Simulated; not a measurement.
# K2Sb2Al2O7, a composed functional: a self-consistent calculation at fixed positions

Program: an electronic-structure code (development build), plane waves with its own PAW datasets. The cell is strained, with displaced atoms. It was generated, and needn't be a real material.

## Input

Lengths are in Å, energies in eV and positions fractional. Keys for the starting density, mixing and convergence are left out.

```yaml
crystal:
  lattice:
    - [5.754178, -0.008181, -0.018011]
    - [-2.884174, 4.884377, 0.030362]
    - [-0.025726, 0.035224, 7.993395]
  atoms:
    - { symbol: K, position: [0.327611, 0.662318, 0.605657] }
    - { symbol: K, position: [0.654891, 0.314545, 0.399673] }
    - { symbol: Sb, position: [0.319962, 0.662256, 0.150413] }
    - { symbol: Sb, position: [0.65744, 0.329572, 0.842909] }
    - { symbol: Al, position: [0.0084, 0.012315, 0.217501] }
    - { symbol: Al, position: [0.000102, 0.005877, 0.792904] }
    - { symbol: O, position: [0.166388, 0.836668, 0.285707] }
    - { symbol: O, position: [0.180092, 0.353746, 0.280882] }
    - { symbol: O, position: [0.642205, 0.828519, 0.290059] }
    - { symbol: O, position: [0.833192, 0.199969, 0.693548] }
    - { symbol: O, position: [0.348558, 0.158189, 0.70683] }
    - { symbol: O, position: [0.831547, 0.657551, 0.700771] }
    - { symbol: O, position: [0.986741, 0.981583, 0.00246] }
kpoints:
  mp_grid: { grid: [4, 4, 3], shift: [0.5, 0.5, 0.0] }
magnetization:
  spin_polarized: false
scf:
  occupations: { method: fermi_dirac }
  lower_state_search: "off"
hamiltonian:
  pseudopotentials: { kind: paw }
  xc: { exchange: pbe, correlation: pbe }
basis:
  ecutwfc: 420
```

## Result

- Free energy: -21100.9227 eV per cell, -1623.1479 eV per atom (its zero depends on the PAW datasets)
- Energy extrapolated to zero smearing: -21100.9227 eV per cell
- Valence electrons: 96
- k-points at the start of the run: 24
- Spin: not polarised

Electrons near each atom are the smooth valence density's integral over a sphere (radii in Å: K 1.40, Sb 1.40, Al 1.40, O 0.95). The spheres may overlap, only waves up to 11 Å⁻¹ are summed, and the values aren't ionic charges.

| Atom | Electrons |
|---|---|
| K 1 | 7.84 |
| K 2 | 7.85 |
| Sb 3 | 13.77 |
| Sb 4 | 13.70 |
| Al 5 | 4.28 |
| Al 6 | 3.75 |
| O 7 | 5.80 |
| O 8 | 5.88 |
| O 9 | 5.74 |
| O 10 | 5.73 |
| O 11 | 5.79 |
| O 12 | 5.75 |
| O 13 | 5.85 |

Long-wave Fourier components of the smooth valence density, as the integral over the cell of the density times exp(-iG·r), in electrons:

| h k l | d, Å | Re | Im |
|---|---|---|---|
| 0 0 1 | 7.993 | 0.21 | 0.00 |
| 1 -1 0 | 4.963 | -7.86 | -1.36 |
| 1 0 0 | 4.951 | -6.22 | -1.13 |
| 0 1 0 | 4.880 | -5.84 | -0.27 |
| 1 -1 -1 | 4.235 | -14.7 | 0.77 |
| 1 0 -1 | 4.211 | 22.8 | -0.48 |
| 1 0 1 | 4.207 | -14.7 | -1.71 |
| 1 -1 1 | 4.198 | 23.6 | -0.40 |
| 0 1 1 | 4.181 | 21.4 | 0.57 |
| 0 1 -1 | 4.149 | -14.9 | 2.27 |
| 0 0 2 | 3.997 | -27.1 | -2.85 |
| 1 -1 -2 | 3.128 | -16.1 | -0.31 |
| 1 0 -2 | 3.111 | 21.4 | 4.00 |
| 1 0 2 | 3.108 | -16.1 | -1.07 |

This state isn't known to be the ground state.
